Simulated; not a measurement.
# Ag2Sc2O4, r2SCAN: a self-consistent calculation at fixed positions

Program: an electronic-structure code (development build), plane waves with its own PAW datasets. The cell matches entry 1509495 of the Crystallography Open Database, at 1.048 times its volume per atom.

## Input

Lengths are in Å, energies in eV and positions fractional. Keys for the starting density, mixing and convergence are left out.

```yaml
crystal:
  lattice:
    - [1.640801, 2.841948, 0.0]
    - [-1.640801, 2.841948, 0.0]
    - [0.0, 0.0, 12.572497]
  atoms:
    - { symbol: Ag, position: [0.3333, 0.3334, 0.25] }
    - { symbol: Ag, position: [0.6666, 0.6667, 0.75] }
    - { symbol: Sc, position: [0.0, 0.0, 0.0] }
    - { symbol: Sc, position: [0.0, 0.0, 0.5] }
    - { symbol: O, position: [0.3333, 0.3334, 0.0818] }
    - { symbol: O, position: [0.6666, 0.6667, 0.5818] }
    - { symbol: O, position: [0.3333, 0.3334, 0.4182] }
    - { symbol: O, position: [0.6667, 0.6667, 0.9182] }
kpoints:
  mp_grid: { grid: [6, 6, 2], shift: [0.0, 0.0, 0.0] }
magnetization:
  spin_polarized: false
scf:
  occupations: { method: fermi_dirac, width: 0.0897 }
  lower_state_search: "off"
hamiltonian:
  pseudopotentials: { kind: paw }
  xc: r2scan
basis:
  ecutwfc: 500
```

## Result

- Free energy: -21772.8589 eV per cell, -2721.6074 eV per atom (its zero depends on the PAW datasets)
- Energy extrapolated to zero smearing: -21772.8589 eV per cell
- Valence electrons: 84
- k-points at the start of the run: 40
- Spin: not polarised

Electrons near each atom are the smooth valence density's integral over a sphere (radii in Å: Ag 1.40, Sc 1.40, O 0.95). The spheres may overlap, only waves up to 11 Å⁻¹ are summed, and the values aren't ionic charges.

| Atom | Electrons |
|---|---|
| Ag 1 | 18.03 |
| Ag 2 | 18.03 |
| Sc 3 | 9.81 |
| Sc 4 | 9.81 |
| O 5 | 5.73 |
| O 6 | 5.73 |
| O 7 | 5.73 |
| O 8 | 5.73 |

Long-wave Fourier components of the smooth valence density, as the integral over the cell of the density times exp(-iG·r), in electrons:

| h k l | d, Å | Re | Im |
|---|---|---|---|
| 0 0 2 | 6.286 | -3.78 | 0.00 |
| 0 0 4 | 3.143 | 30.6 | 0.00 |
| 0 1 0 | 2.842 | -8.98 | 0.01 |
| 1 0 0 | 2.842 | -8.98 | -0.01 |
| 1 1 0 | 2.842 | -8.97 | 0.00 |
| 0 1 1 | 2.772 | -27.8 | 0.01 |
| 0 1 -1 | 2.772 | 27.8 | -0.01 |
| 1 0 1 | 2.772 | -27.8 | -0.01 |
| 1 0 -1 | 2.772 | 27.8 | 0.01 |
| 1 1 1 | 2.772 | 27.8 | 0.00 |
| 1 1 -1 | 2.772 | -27.8 | 0.00 |
| 0 1 2 | 2.590 | 18.0 | 0.00 |
| 0 1 -2 | 2.590 | 18.0 | 0.00 |
| 1 0 2 | 2.590 | 18.0 | 0.00 |

This state isn't known to be the ground state.
